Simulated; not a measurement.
# Lu4Zn4As6, PBE: a self-consistent calculation at fixed positions

Program: an electronic-structure code (development build), plane waves with its own PAW datasets. The cell is a known structure type with other elements put in, at an estimated volume. It was generated, and needn't be a real material.

## Input

Lengths are in Å, energies in eV and positions fractional. Keys for the starting density, mixing and convergence are left out.

```yaml
crystal:
  lattice:
    - [0.0, 4.0774, 0.0]
    - [7.681419, -2.0387, 0.0]
    - [-0.911019, 2.0387, -9.141329]
  atoms:
    - { symbol: Lu, position: [0.26674, 0.86919, 0.33571] }
    - { symbol: Lu, position: [0.73326, 0.13081, 0.66429] }
    - { symbol: Lu, position: [0.39395, 0.73768, 0.94978] }
    - { symbol: Lu, position: [0.60605, 0.26232, 0.05022] }
    - { symbol: Zn, position: [0.04012, 0.76594, 0.6857] }
    - { symbol: Zn, position: [0.95988, 0.23406, 0.3143] }
    - { symbol: Zn, position: [0.41019, 0.47324, 0.65286] }
    - { symbol: Zn, position: [0.58981, 0.52676, 0.34714] }
    - { symbol: As, position: [0.07743, 0.02999, 0.87513] }
    - { symbol: As, position: [0.92257, 0.97001, 0.12487] }
    - { symbol: As, position: [0.15341, 0.50649, 0.19967] }
    - { symbol: As, position: [0.84659, 0.49351, 0.80033] }
    - { symbol: As, position: [0.38709, 0.2341, 0.45992] }
    - { symbol: As, position: [0.61291, 0.7659, 0.54008] }
kpoints:
  mp_grid: { grid: [5, 3, 2], shift: [0.5, 0.5, 0.0] }
magnetization:
  spin_polarized: false
scf:
  occupations: { method: fermi_dirac }
  lower_state_search: "off"
hamiltonian:
  pseudopotentials: { kind: paw }
  xc: pbe
basis:
  ecutwfc: 420
```

## Result

- Free energy: -101350.4669 eV per cell, -7239.3191 eV per atom (its zero depends on the PAW datasets)
- Energy extrapolated to zero smearing: -101350.3755 eV per cell
- Valence electrons: 238
- k-points at the start of the run: 16
- Spin: not polarised

Electrons near each atom are the smooth valence density's integral over a sphere (radii in Å: Lu 1.40, Zn 1.40, As 1.40). The spheres may overlap, only waves up to 11 Å⁻¹ are summed, and the values aren't ionic charges.

| Atom | Electrons |
|---|---|
| Lu 1 | 22.83 |
| Lu 2 | 22.83 |
| Lu 3 | 22.79 |
| Lu 4 | 22.79 |
| Zn 5 | 11.52 |
| Zn 6 | 11.52 |
| Zn 7 | 11.48 |
| Zn 8 | 11.48 |
| As 9 | 14.27 |
| As 10 | 14.27 |
| As 11 | 14.28 |
| As 12 | 14.28 |
| As 13 | 14.37 |
| As 14 | 14.37 |

Long-wave Fourier components of the smooth valence density, as its integral over the cell times exp(-iG·r), in electrons:

| h k l | d, Å | Re | Im |
|---|---|---|---|
| 0 0 1 | 9.141 | 0.11 | 0.00 |
| 0 1 0 | 7.644 | 10.5 | 0.00 |
| 0 1 -1 | 6.173 | 4.75 | 0.00 |
| 0 1 1 | 5.597 | -4.26 | 0.00 |
| 0 0 2 | 4.571 | -5.39 | 0.00 |
| 0 1 -2 | 4.106 | 32.8 | 0.00 |
| 1 0 0 | 3.872 | -16.1 | 0.00 |
| 1 -1 1 | 3.872 | -16.1 | 0.00 |
| 1 0 1 | 3.831 | -16.6 | 0.00 |
| 1 -1 0 | 3.831 | -16.5 | 0.00 |
| 0 2 0 | 3.822 | -19.8 | 0.00 |
| 0 1 2 | 3.762 | -10.2 | 0.00 |
| 0 2 -1 | 3.658 | -22.7 | 0.00 |
| 0 2 1 | 3.408 | 33.8 | 0.00 |

This state isn't known to be the ground state.
